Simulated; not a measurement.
# Mn2O2, a composed functional: a self-consistent calculation at fixed positions

Program: an electronic-structure code (development build), plane waves with its own PAW datasets. The cell is a known structure type with other elements put in, at an estimated volume. It was generated, and needn't be a real material.

## Input

Lengths are in Å, energies in eV and positions fractional. Keys for the starting density, mixing and convergence are left out.

```yaml
crystal:
  lattice:
    - [3.209349, 0.0, 0.0]
    - [-1.604675, 2.779379, 0.0]
    - [0.0, 0.0, 5.13742]
  atoms:
    - { symbol: Mn, position: [0.3333, 0.6667, 0.0], spin: 4.5 }
    - { symbol: Mn, position: [0.6666, 0.3333, 0.5], spin: -4.5 }
    - { symbol: O, position: [0.3333, 0.6667, 0.3821] }
    - { symbol: O, position: [0.6666, 0.3333, 0.8821] }
kpoints:
  mp_grid: { grid: [6, 6, 4], shift: [0, 0, 0] }
magnetization:
  spin_polarized: true
scf:
  occupations: { method: fermi_dirac, width: 0.0222 }
hamiltonian:
  pseudopotentials: { kind: paw }
  xc:
    exchange: hjs_pbesol
    correlation: pbesol
    exx: { coeff: 0.207, omega: 0.158 }
basis:
  ecutwfc: 420
```

## Result

- Free energy: -8876.6715 eV per cell, -2219.1679 eV per atom (its zero depends on the PAW datasets)
- Energy extrapolated to zero smearing: -8876.6715 eV per cell
- Valence electrons: 42
- k-points at the start of the run: 47
- Spin: collinear
- Total spin moment of the cell: about 0.0 μB

Electrons near each atom are the smooth valence density's integral over a sphere (radii in Å: Mn 1.40, O 0.95). The spheres may overlap, only waves up to 11 Å⁻¹ are summed, and the values aren't ionic charges. The spin moments are the program's own, from other spheres that don't overlap.

| Atom | Electrons | Spin moment, μB |
|---|---|---|
| Mn 1 | 14.93 | 3.82 |
| Mn 2 | 14.93 | -3.82 |
| O 3 | 5.85 | -0.11 |
| O 4 | 5.85 | 0.11 |

Long-wave Fourier components of the smooth valence density, as its integral over the cell times exp(-iG·r), in electrons:

| h k l | d, Å | Re | Im |
|---|---|---|---|
| 0 1 0 | 2.779 | -14.2 | 0.00 |
| 1 0 0 | 2.779 | -14.2 | 0.00 |
| 1 -1 0 | 2.779 | -14.2 | 0.00 |
| 0 0 2 | 2.569 | 19.5 | 8.06 |
| 0 1 1 | 2.445 | 4.53 | 10.7 |
| 0 1 -1 | 2.445 | -4.53 | 10.7 |
| 1 0 1 | 2.445 | -4.52 | -10.7 |
| 1 0 -1 | 2.445 | 4.53 | -10.7 |
| 1 -1 1 | 2.445 | 4.52 | 10.7 |
| 1 -1 -1 | 2.445 | -4.53 | 10.7 |
| 0 1 2 | 1.886 | -7.43 | -2.75 |
| 0 1 -2 | 1.886 | -7.43 | 2.75 |
| 1 0 2 | 1.886 | -7.43 | -2.75 |
| 1 0 -2 | 1.886 | -7.43 | 2.75 |

This state isn't known to be the ground state.
